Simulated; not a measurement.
# O3SC4H2Li2, r2SCAN: a self-consistent calculation at fixed positions

Program: an electronic-structure code (development build), plane waves with its own PAW datasets. The cell is a crystal's, with a point defect. It was generated, and needn't be a real material.

## Input

Lengths are in Å, energies in eV and positions fractional. Keys for the starting density, mixing and convergence are left out.

```yaml
crystal:
  lattice:
    - [3.452718, -0.005604, -0.032083]
    - [0.992423, 5.0013, -0.009517]
    - [0.38307, 1.712051, 7.613849]
  atoms:
    - { symbol: O, position: [0.891034, 0.807938, 0.710359] }
    - { symbol: S, position: [0.082675, 0.172897, 0.293785] }
    - { symbol: O, position: [0.571598, 0.257604, 0.643536] }
    - { symbol: O, position: [0.401082, 0.728589, 0.356383] }
    - { symbol: C, position: [0.805906, 0.072674, 0.750287] }
    - { symbol: C, position: [0.186178, 0.942514, 0.247388] }
    - { symbol: C, position: [0.936561, 0.090085, 0.936992] }
    - { symbol: C, position: [0.092885, 0.892769, 0.056766] }
    - { symbol: H, position: [0.862294, 0.330412, 0.953653] }
    - { symbol: H, position: [0.141686, 0.695204, 0.051303] }
    - { symbol: Li, position: [0.494882, 0.679, 0.619744] }
    - { symbol: Li, position: [0.579115, 0.325077, 0.376369] }
kpoints:
  mp_grid: { grid: [5, 4, 3], shift: [0.0, 0.0, 0.0] }
magnetization:
  spin_polarized: false
scf:
  occupations: { method: fermi_dirac }
  lower_state_search: "off"
hamiltonian:
  pseudopotentials: { kind: paw }
  xc: r2scan
basis:
  ecutwfc: 500
```

## Result

- Free energy: -4055.1668 eV per cell, -337.9306 eV per atom (its zero depends on the PAW datasets)
- Energy extrapolated to zero smearing: -4055.1668 eV per cell
- Valence electrons: 48
- k-points at the start of the run: 31
- Spin: not polarised

Electrons near each atom are the smooth valence density's integral over a sphere (radii in Å: O 0.95, S 1.32, C 1.06, H 0.66, Li 1.40). The spheres may overlap, only waves up to 11 Å⁻¹ are summed, and the values aren't ionic charges.

| Atom | Electrons |
|---|---|
| O 1 | 5.78 |
| S 2 | 6.73 |
| O 3 | 5.93 |
| O 4 | 5.89 |
| C 5 | 4.85 |
| C 6 | 5.37 |
| C 7 | 4.57 |
| C 8 | 4.75 |
| H 9 | 0.71 |
| H 10 | 0.99 |
| Li 11 | 3.28 |
| Li 12 | 3.80 |

Long-wave Fourier components of the smooth valence density, as its integral over the cell times exp(-iG·r), in electrons:

| h k l | d, Å | Re | Im |
|---|---|---|---|
| 0 0 1 | 7.617 | -5.28 | 0.55 |
| 0 1 0 | 4.881 | 11.2 | 1.35 |
| 0 1 1 | 4.593 | 6.35 | 0.34 |
| 0 0 2 | 3.809 | -9.60 | -0.46 |
| 0 1 -1 | 3.753 | 3.54 | -0.44 |
| 1 0 0 | 3.388 | 1.85 | 1.08 |
| 0 1 2 | 3.384 | -3.57 | -1.38 |
| 1 0 -1 | 3.100 | 23.0 | -1.52 |
| 1 0 1 | 3.091 | -1.55 | -0.29 |
| 1 1 0 | 3.068 | 14.6 | 1.18 |
| 1 1 1 | 2.989 | -12.7 | -3.10 |
| 0 1 -2 | 2.727 | -3.58 | -0.83 |
| 1 1 -1 | 2.722 | 11.9 | 1.93 |
| 1 -1 0 | 2.565 | 3.05 | -1.75 |

This state isn't known to be the ground state.
